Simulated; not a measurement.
# SrFeO2, r2SCAN with spin-orbit coupling: a self-consistent calculation at fixed positions

Program: an electronic-structure code (development build), plane waves with its own PAW datasets. The cell is strained, with displaced atoms. It was generated, and needn't be a real material.

## Input

Lengths are in Å, energies in eV and positions fractional. Keys for the starting density, mixing and convergence are left out.

```yaml
crystal:
  lattice:
    - [3.819095, -0.002378, -0.058065]
    - [-0.002378, 3.898529, -0.018857]
    - [-0.050554, -0.016418, 3.409645]
  atoms:
    - { symbol: Sr, position: [0.506758, 0.487807, 0.509919] }
    - { symbol: Fe, position: [0.005093, 0.004524, 0.988564], spin: 4, spin_axis: [-0.2339, 0.58596, -0.77585] }
    - { symbol: O, position: [0.487118, 0.008148, 0.997343] }
    - { symbol: O, position: [0.007148, 0.492124, 0.98286] }
kpoints:
  mp_grid: { grid: [5, 5, 5], shift: [0.5, 0.0, 0.5] }
magnetization:
  noncollinear: true
  spin_orbit: true
scf:
  occupations: { method: fermi_dirac, width: 0.1148 }
hamiltonian:
  pseudopotentials: { kind: paw_fr }
  xc: r2scan
basis:
  ecutwfc: 500
```

## Result

- Free energy: -9175.9502 eV per cell, -2293.9875 eV per atom (its zero depends on the PAW datasets)
- Energy extrapolated to zero smearing: -9175.9231 eV per cell
- Valence electrons: 38
- k-points at the start of the run: 125
- Spin: spinor wavefunctions
- Total spin moment of the cell: about (-0.8, 2.1, -2.7) μB

Electrons near each atom are the smooth valence density's integral over a sphere (radii in Å: Sr 1.40, Fe 1.40, O 0.95). The spheres may overlap, only waves up to 11 Å⁻¹ are summed, and the values aren't ionic charges. The spin moments are the program's own, under a smooth weight round each atom that overlaps its neighbours', so an atom can show some of a neighbour's spin and they needn't add up to the total.

| Atom | Electrons | Spin moment (x, y, z), μB |
|---|---|---|
| Sr 1 | 8.20 | 0.00, -0.01, 0.01 |
| Fe 2 | 16.20 | -0.74, 1.85, -2.45 |
| O 3 | 5.79 | -0.11, 0.29, -0.38 |
| O 4 | 5.77 | -0.10, 0.25, -0.34 |

Long-wave Fourier components of the smooth valence density, as the integral over the cell of the density times exp(-iG·r), in electrons:

| h k l | d, Å | Re | Im |
|---|---|---|---|
| 0 1 0 | 3.898 | 6.69 | -1.35 |
| 1 0 0 | 3.818 | 6.71 | -0.80 |
| 0 0 1 | 3.408 | 16.3 | 1.81 |
| 1 -1 0 | 2.730 | 6.41 | -0.69 |
| 1 1 0 | 2.726 | 6.35 | -0.66 |
| 1 0 -1 | 2.581 | 14.0 | -1.88 |
| 0 1 -1 | 2.578 | 14.0 | -0.55 |
| 0 1 1 | 2.554 | 13.9 | -0.28 |
| 1 0 1 | 2.506 | 13.6 | -0.11 |
| 1 1 -1 | 2.159 | -0.57 | -1.15 |
| 1 -1 -1 | 2.146 | -0.42 | -0.23 |
| 1 -1 1 | 2.115 | -0.34 | 0.54 |
| 1 1 1 | 2.100 | -0.34 | -0.35 |
| 0 2 0 | 1.949 | 16.3 | -0.15 |

This state isn't known to be the ground state.
